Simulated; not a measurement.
# DyGeS4Li2, PBE: a self-consistent calculation at fixed positions

Program: an electronic-structure code (development build), plane waves with its own PAW datasets. The cell is a known structure type with other elements put in, at an estimated volume. It was generated, and needn't be a real material.

## Input

Lengths are in Å, energies in eV and positions fractional. Keys for the starting density, mixing and convergence are left out.

```yaml
crystal:
  lattice:
    - [-3.20345016, 3.20345016, 3.76697979]
    - [3.20345016, -3.20345016, 3.76697979]
    - [3.20345016, 3.20345016, -3.76697979]
  atoms:
    - { symbol: Dy, position: [0.0, 0.0, 0.0], spin: 5.0 }
    - { symbol: Ge, position: [0.5, 0.5, 0.0] }
    - { symbol: S, position: [0.46722, 0.46722, 0.60724] }
    - { symbol: S, position: [0.53278, 0.14002, 0.0] }
    - { symbol: S, position: [0.85998, 0.85998, 0.39276] }
    - { symbol: S, position: [0.14002, 0.53278, 0.0] }
    - { symbol: Li, position: [0.75, 0.25, 0.5] }
    - { symbol: Li, position: [0.25, 0.75, 0.5] }
kpoints:
  mp_grid: { grid: [4, 4, 4], shift: [0.0, 0.0, 0.0] }
magnetization:
  spin_polarized: true
scf:
  occupations: { method: fermi_dirac }
hamiltonian:
  pseudopotentials: { kind: paw }
  xc: pbe
basis:
  ecutwfc: 420
```

## Result

- Free energy: -18927.2139 eV per cell, -2365.9017 eV per atom (its zero depends on the PAW datasets)
- Energy extrapolated to zero smearing: -18927.1587 eV per cell
- Valence electrons: 64
- k-points at the start of the run: 36 (the crystal's symmetry wasn't imposed)
- Spin: collinear
- Total spin moment of the cell: about 4.2 μB

Electrons near each atom are the smooth valence density's integral over a sphere (radii in Å: Dy 1.40, Ge 1.40, S 1.32, Li 1.40). The spheres may overlap, only waves up to 11 Å⁻¹ are summed, and the values aren't ionic charges. The spin moments are the program's own, from other spheres that don't overlap.

| Atom | Electrons | Spin moment, μB |
|---|---|---|
| Dy 1 | 17.74 | 4.28 |
| Ge 2 | 13.66 | -0.01 |
| S 3 | 5.48 | -0.01 |
| S 4 | 5.48 | -0.01 |
| S 5 | 5.48 | -0.01 |
| S 6 | 5.48 | -0.01 |
| Li 7 | 2.98 | 0.00 |
| Li 8 | 2.98 | 0.00 |

Long-wave Fourier components of the smooth valence density, as its integral over the cell times exp(-iG·r), in electrons:

| h k l | d, Å | Re | Im |
|---|---|---|---|
| 0 1 0 | 4.881 | 1.40 | 0.01 |
| 0 1 -1 | 4.881 | 1.40 | 0.01 |
| 1 0 0 | 4.881 | 1.40 | 0.01 |
| 1 0 -1 | 4.881 | 1.40 | 0.01 |
| 0 0 1 | 4.530 | 24.5 | 0.00 |
| 1 -1 0 | 4.530 | 24.5 | 0.00 |
| 1 1 -1 | 3.767 | 14.2 | 0.01 |
| 1 -1 1 | 3.204 | 17.7 | 0.00 |
| 1 -1 -1 | 3.204 | 17.7 | 0.00 |
| 0 2 -1 | 2.897 | 25.0 | -7.95 |
| 1 1 0 | 2.897 | 25.0 | 7.98 |
| 1 1 -2 | 2.897 | 25.0 | 7.98 |
| 2 0 -1 | 2.897 | 25.0 | -7.95 |
| 0 1 -2 | 2.678 | 3.88 | -4.40 |

This state isn't known to be the ground state. An open f shell has many self-consistent states, and a run often ends in a higher one.
